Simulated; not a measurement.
# Co4Tm2, PBE: a self-consistent calculation at fixed positions

Program: an electronic-structure code (development build), plane waves with its own PAW datasets. The cell is a crystal's, with a point defect. It was generated, and needn't be a real material.

## Input

Lengths are in Å, energies in eV and positions fractional. Keys for the starting density, mixing and convergence are left out.

```yaml
crystal:
  lattice:
    - [0.018335, 3.398103, 3.532586]
    - [3.542372, -0.042279, 3.5932]
    - [3.541386, 3.457731, -0.041293]
  atoms:
    - { symbol: Co, position: [0.997265, 0.999986, 0.011671] }
    - { symbol: Tm, position: [0.243652, 0.23782, 0.254956] }
    - { symbol: Co, position: [0.62101, 0.629573, 0.619024] }
    - { symbol: Tm, position: [0.117296, 0.634631, 0.615616] }
    - { symbol: Co, position: [0.631002, 0.617058, 0.113775] }
    - { symbol: Co, position: [0.621874, 0.10852, 0.63119] }
kpoints:
  mp_grid: { grid: [5, 5, 5], shift: [0.5, 0.0, 0.0] }
magnetization:
  spin_polarized: false
scf:
  occupations: { method: fermi_dirac }
  lower_state_search: "off"
hamiltonian:
  pseudopotentials: { kind: paw }
  xc: pbe
basis:
  ecutwfc: 420
```

## Result

- Free energy: -46324.7808 eV per cell, -7720.7968 eV per atom (its zero depends on the PAW datasets)
- Energy extrapolated to zero smearing: -46324.2679 eV per cell
- Valence electrons: 114
- k-points at the start of the run: 63
- Spin: not polarised

Electrons near each atom are the smooth valence density's integral over a sphere (radii in Å: Co 1.39, Tm 1.40). The spheres may overlap, only waves up to 11 Å⁻¹ are summed, and the values aren't ionic charges.

| Atom | Electrons |
|---|---|
| Co 1 | 16.31 |
| Tm 2 | 21.02 |
| Co 3 | 16.92 |
| Tm 4 | 21.65 |
| Co 5 | 16.87 |
| Co 6 | 16.89 |

Long-wave Fourier components of the smooth valence density, as its integral over the cell times exp(-iG·r), in electrons:

| h k l | d, Å | Re | Im |
|---|---|---|---|
| 0 1 0 | 4.104 | -5.78 | 6.50 |
| 0 0 1 | 4.104 | -9.44 | 3.70 |
| 1 1 1 | 4.039 | -8.29 | -7.53 |
| 1 0 0 | 4.011 | -1.85 | 0.01 |
| 1 1 0 | 3.582 | -4.86 | 1.76 |
| 0 1 1 | 3.533 | -6.03 | -5.51 |
| 1 0 1 | 3.448 | -5.21 | 2.54 |
| 1 2 1 | 2.522 | 28.0 | 0.74 |
| 0 1 -1 | 2.521 | 28.0 | -1.47 |
| 1 0 -1 | 2.508 | 22.7 | 3.89 |
| 1 1 2 | 2.474 | 27.7 | -1.25 |
| 1 -1 0 | 2.461 | 22.5 | -1.27 |
| 2 1 1 | 2.449 | 22.2 | 0.94 |
| 1 2 0 | 2.170 | 18.0 | 27.6 |

This state isn't known to be the ground state.
